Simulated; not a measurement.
# As2Cr4O8, LDA +U: a self-consistent calculation at fixed positions

Program: an electronic-structure code (development build), plane waves with its own PAW datasets. The cell is a known structure type with other elements put in, at an estimated volume. It was generated, and needn't be a real material.

## Input

Lengths are in Å, energies in eV and positions fractional. Keys for the starting density, mixing and convergence are left out.

```yaml
crystal:
  lattice:
    - [0.0, 4.229193, 4.229193]
    - [4.229193, 0.0, 4.229193]
    - [4.229193, 4.229193, 0.0]
  atoms:
    - { symbol: As, position: [0.375, 0.375, 0.375] }
    - { symbol: As, position: [0.625, 0.625, 0.625] }
    - { symbol: Cr, position: [0.0, 0.0, 0.0] }
    - { symbol: Cr, position: [0.5, 0.0, 0.0] }
    - { symbol: Cr, position: [0.0, 0.0, 0.5] }
    - { symbol: Cr, position: [0.0, 0.5, 0.0] }
    - { symbol: O, position: [0.22968, 0.22968, 0.22968] }
    - { symbol: O, position: [0.18904, 0.77032, 0.77032] }
    - { symbol: O, position: [0.22968, 0.22968, 0.81096] }
    - { symbol: O, position: [0.77032, 0.18904, 0.77032] }
    - { symbol: O, position: [0.81096, 0.22968, 0.22968] }
    - { symbol: O, position: [0.77032, 0.77032, 0.77032] }
    - { symbol: O, position: [0.22968, 0.81096, 0.22968] }
    - { symbol: O, position: [0.77032, 0.77032, 0.18904] }
kpoints:
  mp_grid: { grid: [4, 4, 4], shift: [0.0, 0.0, 0.0] }
magnetization:
  spin_polarized: false
scf:
  occupations: { method: methfessel_paxton, width: 0.0133 }
  lower_state_search: "off"
hamiltonian:
  pseudopotentials: { kind: paw }
  xc: lda
  hubbard:
    projectors: all-electron-ortho-atomic
    sites: [{ species: Cr, l: d, u_eff: 4.53 }]
basis:
  ecutwfc: 420
```

## Result

- Free energy: -27257.8430 eV per cell, -1946.9888 eV per atom (its zero depends on the PAW datasets)
- Energy extrapolated to zero smearing: -27257.8428 eV per cell
- Valence electrons: 134
- k-points at the start of the run: 8
- Spin: not polarised

Electrons near each atom are the smooth valence density's integral over a sphere (radii in Å: As 1.40, Cr 1.40, O 0.95). The spheres may overlap, only waves up to 11 Å⁻¹ are summed, and the values aren't ionic charges.

| Atom | Electrons |
|---|---|
| As 1 | 13.82 |
| As 2 | 13.82 |
| Cr 3 | 14.45 |
| Cr 4 | 14.45 |
| Cr 5 | 14.45 |
| Cr 6 | 14.45 |
| O 7 | 5.73 |
| O 8 | 5.73 |
| O 9 | 5.73 |
| O 10 | 5.73 |
| O 11 | 5.73 |
| O 12 | 5.73 |
| O 13 | 5.73 |
| O 14 | 5.73 |

Eigenvalues of the Hubbard occupation matrices (for one spin):

- Cr 3 3d: 0.23 0.23 0.46 0.46 0.94
- Cr 4 3d: 0.23 0.23 0.46 0.46 0.94
- Cr 5 3d: 0.23 0.23 0.46 0.46 0.94
- Cr 6 3d: 0.23 0.23 0.46 0.46 0.94

Long-wave Fourier components of the smooth valence density, as its integral over the cell times exp(-iG·r), in electrons:

| h k l | d, Å | Re | Im |
|---|---|---|---|
| 0 0 1 | 4.883 | 14.0 | 0.00 |
| 0 1 0 | 4.883 | 14.0 | 0.00 |
| 1 0 0 | 4.883 | 14.0 | 0.00 |
| 1 1 1 | 4.883 | -14.0 | 0.00 |
| 0 1 -1 | 2.990 | 22.1 | 0.00 |
| 1 0 -1 | 2.990 | 22.1 | 0.00 |
| 1 1 2 | 2.990 | -22.1 | 0.00 |
| 1 -1 0 | 2.990 | 22.1 | 0.00 |
| 1 2 1 | 2.990 | -22.1 | 0.00 |
| 2 1 1 | 2.990 | -22.1 | 0.00 |
| 0 1 2 | 2.550 | 26.9 | 0.00 |
| 0 2 1 | 2.550 | 26.9 | 0.00 |
| 1 0 2 | 2.550 | 26.9 | 0.00 |
| 1 1 -1 | 2.550 | -26.9 | 0.00 |

A later search on this cell and these settings reached a lower state, so the state above isn't the ground state.
